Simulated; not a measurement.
# K2Sb2Zn2, r2SCAN: a self-consistent calculation at fixed positions

Program: an electronic-structure code (development build), plane waves with its own PAW datasets. The cell is a crystal's, with a point defect. It was generated, and needn't be a real material.

## Input

Lengths are in Å, energies in eV and positions fractional. Keys for the starting density, mixing and convergence are left out.

```yaml
crystal:
  lattice:
    - [4.602215, 0.113389, 0.085154]
    - [-2.20291, 3.859088, -0.046896]
    - [0.196943, -0.011532, 10.746771]
  atoms:
    - { symbol: K, position: [0.004779, 0.002118, 0.997133] }
    - { symbol: Sb, position: [0.990757, 0.991165, 0.501313] }
    - { symbol: Zn, position: [0.331022, 0.659293, 0.746548] }
    - { symbol: Zn, position: [0.648721, 0.315351, 0.253287] }
    - { symbol: Sb, position: [0.351412, 0.669957, 0.251285] }
    - { symbol: K, position: [0.650128, 0.33612, 0.752026] }
kpoints:
  mp_grid: { grid: [5, 5, 2], shift: [0.5, 0.0, 0.0] }
magnetization:
  spin_polarized: false
scf:
  occupations: { method: fermi_dirac, width: 0.0299 }
  lower_state_search: "off"
hamiltonian:
  pseudopotentials: { kind: paw }
  xc: r2scan
basis:
  ecutwfc: 500
```

## Result

- Free energy: -22731.9142 eV per cell, -3788.6524 eV per atom (its zero depends on the PAW datasets)
- Energy extrapolated to zero smearing: -22731.9068 eV per cell
- Valence electrons: 72
- k-points at the start of the run: 26
- Spin: not polarised

Electrons near each atom are the smooth valence density's integral over a sphere (radii in Å: K 1.40, Sb 1.40, Zn 1.40). The spheres may overlap, only waves up to 11 Å⁻¹ are summed, and the values aren't ionic charges.

| Atom | Electrons |
|---|---|
| K 1 | 7.83 |
| Sb 2 | 12.82 |
| Zn 3 | 11.11 |
| Zn 4 | 11.22 |
| Sb 5 | 13.15 |
| K 6 | 8.02 |

Long-wave Fourier components of the smooth valence density, as the integral over the cell of the density times exp(-iG·r), in electrons:

| h k l | d, Å | Re | Im |
|---|---|---|---|
| 0 0 1 | 10.741 | -6.44 | -5.60 |
| 0 0 2 | 5.371 | -21.2 | 0.27 |
| 1 0 0 | 4.052 | -3.55 | -4.16 |
| 0 1 0 | 3.912 | -0.53 | 4.16 |
| 1 -1 0 | 3.879 | 0.60 | 4.39 |
| 1 0 1 | 3.830 | -1.76 | 3.25 |
| 1 0 -1 | 3.753 | -6.81 | -4.69 |
| 1 -1 1 | 3.688 | -5.79 | 2.27 |
| 0 1 -1 | 3.680 | -1.87 | -1.52 |
| 0 1 1 | 3.672 | -6.56 | 0.16 |
| 1 -1 -1 | 3.611 | -2.61 | -2.61 |
| 0 0 3 | 3.580 | -3.33 | 4.91 |
| 1 0 2 | 3.283 | 32.7 | 4.05 |
| 1 -1 2 | 3.195 | 29.5 | -3.89 |

This state isn't known to be the ground state.
